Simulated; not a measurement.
# La4Zn4Sn6, r2SCAN: a self-consistent calculation at fixed positions

Program: an electronic-structure code (development build), plane waves with its own PAW datasets. The cell is a known structure type with other elements put in, at an estimated volume. It was generated, and needn't be a real material.

## Input

Lengths are in Å, energies in eV and positions fractional. Keys for the starting density, mixing and convergence are left out.

```yaml
crystal:
  lattice:
    - [0.0, 4.289479, 0.0]
    - [8.13443, -2.14474, 0.0]
    - [-0.967942, 2.14474, -9.633155]
  atoms:
    - { symbol: La, position: [0.26968, 0.87225, 0.33289] }
    - { symbol: La, position: [0.73032, 0.12775, 0.66711] }
    - { symbol: La, position: [0.39134, 0.73487, 0.95219] }
    - { symbol: La, position: [0.60866, 0.26513, 0.04781] }
    - { symbol: Zn, position: [0.04032, 0.76446, 0.68382] }
    - { symbol: Zn, position: [0.95968, 0.23554, 0.31618] }
    - { symbol: Zn, position: [0.40964, 0.47103, 0.65175] }
    - { symbol: Zn, position: [0.59036, 0.52897, 0.34825] }
    - { symbol: Sn, position: [0.0711, 0.0251, 0.8829] }
    - { symbol: Sn, position: [0.9289, 0.9749, 0.1171] }
    - { symbol: Sn, position: [0.151, 0.5058, 0.2038] }
    - { symbol: Sn, position: [0.849, 0.4942, 0.7962] }
    - { symbol: Sn, position: [0.3875, 0.2349, 0.4599] }
    - { symbol: Sn, position: [0.6125, 0.7651, 0.5401] }
kpoints:
  mp_grid: { grid: [5, 3, 2], shift: [0.5, 0.5, 0.0] }
magnetization:
  spin_polarized: false
scf:
  occupations: { method: fermi_dirac }
  lower_state_search: "off"
hamiltonian:
  pseudopotentials: { kind: paw }
  xc: r2scan
basis:
  ecutwfc: 500
```

## Result

- Free energy: -74598.1355 eV per cell, -5328.4383 eV per atom (its zero depends on the PAW datasets)
- Energy extrapolated to zero smearing: -74598.0493 eV per cell
- Valence electrons: 176
- k-points at the start of the run: 16
- Spin: not polarised

Electrons near each atom are the smooth valence density's integral over a sphere (radii in Å: La 1.40, Zn 1.40, Sn 1.40). The spheres may overlap, only waves up to 11 Å⁻¹ are summed, and the values aren't ionic charges.

| Atom | Electrons |
|---|---|
| La 1 | 8.29 |
| La 2 | 8.29 |
| La 3 | 8.26 |
| La 4 | 8.26 |
| Zn 5 | 11.50 |
| Zn 6 | 11.50 |
| Zn 7 | 11.48 |
| Zn 8 | 11.48 |
| Sn 9 | 12.73 |
| Sn 10 | 12.73 |
| Sn 11 | 12.62 |
| Sn 12 | 12.62 |
| Sn 13 | 12.61 |
| Sn 14 | 12.61 |

Long-wave Fourier components of the smooth valence density, as its integral over the cell times exp(-iG·r), in electrons:

| h k l | d, Å | Re | Im |
|---|---|---|---|
| 0 0 1 | 9.633 | -12.1 | 0.00 |
| 0 1 0 | 8.094 | -6.89 | 0.00 |
| 0 1 -1 | 6.527 | 26.6 | 0.00 |
| 0 1 1 | 5.912 | -0.81 | 0.00 |
| 0 0 2 | 4.817 | -13.0 | 0.00 |
| 0 1 -2 | 4.334 | 11.3 | 0.00 |
| 1 0 0 | 4.075 | 6.44 | 0.00 |
| 1 -1 1 | 4.075 | 6.43 | 0.00 |
| 0 2 0 | 4.047 | 6.66 | 0.00 |
| 1 0 1 | 4.032 | 17.3 | 0.00 |
| 1 -1 0 | 4.032 | 17.3 | 0.00 |
| 0 1 2 | 3.968 | 30.7 | 0.00 |
| 0 2 -1 | 3.872 | 21.7 | 0.00 |
| 0 2 1 | 3.604 | 27.3 | 0.00 |

This state isn't known to be the ground state.
